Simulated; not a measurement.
# VF6Cs2Tl, a composed functional +U: a self-consistent calculation at fixed positions

Program: an electronic-structure code (development build), plane waves with its own PAW datasets. The cell matches entry 1534151 of the Crystallography Open Database, at 0.991 times its volume per atom.

## Input

Lengths are in Å, energies in eV and positions fractional. Keys for the starting density, mixing and convergence are left out.

```yaml
crystal:
  lattice:
    - [0.0, 4.60321301, 4.60321301]
    - [4.60321301, 0.0, 4.60321301]
    - [4.60321301, 4.60321301, 0.0]
  atoms:
    - { symbol: V, position: [0.0, 0.0, 0.0] }
    - { symbol: F, position: [0.79, 0.21, 0.21] }
    - { symbol: F, position: [0.21, 0.79, 0.21] }
    - { symbol: F, position: [0.21, 0.79, 0.79] }
    - { symbol: F, position: [0.79, 0.21, 0.79] }
    - { symbol: F, position: [0.21, 0.21, 0.79] }
    - { symbol: F, position: [0.79, 0.79, 0.21] }
    - { symbol: Cs, position: [0.25, 0.25, 0.25] }
    - { symbol: Cs, position: [0.75, 0.75, 0.75] }
    - { symbol: Tl, position: [0.5, 0.5, 0.5] }
kpoints:
  mp_grid: { grid: [4, 4, 4], shift: [0.0, 0.0, 0.0] }
magnetization:
  spin_polarized: true
scf:
  occupations: { method: fermi_dirac }
hamiltonian:
  pseudopotentials: { kind: paw }
  xc:
    exchange: { pbe: { weight: 1.0, kappa: 0.729, mu: 0.1346 } }
    correlation: { pbesol: 1.0 }
  hubbard:
    projectors: all-electron-ortho-atomic
    sites: [{ species: V, l: d, u: 5.93, j: 0.53 }]
basis:
  ecutwfc: 420
```

## Result

- Free energy: -30211.6152 eV per cell, -3021.1615 eV per atom (its zero depends on the PAW datasets)
- Energy extrapolated to zero smearing: -30211.6152 eV per cell
- Valence electrons: 86
- k-points at the start of the run: 36 (the crystal's symmetry wasn't imposed)
- Spin: collinear
- Total spin moment of the cell: about 2.0 μB

Electrons near each atom are the smooth valence density's integral over a sphere (radii in Å: V 1.40, F 0.96, Cs 1.40, Tl 1.40). The spheres may overlap, only waves up to 11 Å⁻¹ are summed, and the values aren't ionic charges. The spin moments are the program's own, from other spheres that don't overlap.

| Atom | Electrons | Spin moment, μB |
|---|---|---|
| V 1 | 12.98 | 1.51 |
| F 2 | 6.71 | 0.01 |
| F 3 | 6.71 | 0.01 |
| F 4 | 6.71 | 0.01 |
| F 5 | 6.71 | 0.01 |
| F 6 | 6.71 | 0.01 |
| F 7 | 6.71 | 0.01 |
| Cs 8 | 6.68 | 0.00 |
| Cs 9 | 6.68 | 0.00 |
| Tl 10 | 11.15 | 0.00 |

Eigenvalues of the Hubbard occupation matrices (spin up; spin down):

- V 1 3d: 0.10 0.20 0.20 0.99 0.99; 0.06 0.06 0.08 0.18 0.18

Long-wave Fourier components of the smooth valence density, as its integral over the cell times exp(-iG·r), in electrons:

| h k l | d, Å | Re | Im |
|---|---|---|---|
| 0 0 1 | 5.315 | 10.3 | 0.00 |
| 0 1 0 | 5.315 | 10.3 | 0.00 |
| 1 0 0 | 5.315 | 10.3 | 0.00 |
| 1 1 1 | 5.315 | 10.3 | 0.00 |
| 0 1 1 | 4.603 | 23.4 | 0.00 |
| 1 0 1 | 4.603 | 23.4 | 0.00 |
| 1 1 0 | 4.603 | 23.4 | 0.00 |
| 1 2 1 | 3.255 | 14.4 | 0.00 |
| 2 1 1 | 3.255 | 14.4 | 0.00 |
| 0 1 -1 | 3.255 | 14.4 | 0.00 |
| 1 0 -1 | 3.255 | 14.4 | 0.00 |
| 1 1 2 | 3.255 | 14.4 | 0.00 |
| 1 -1 0 | 3.255 | 14.4 | 0.00 |
| 0 1 2 | 2.776 | -0.65 | 0.00 |

This state isn't known to be the ground state.
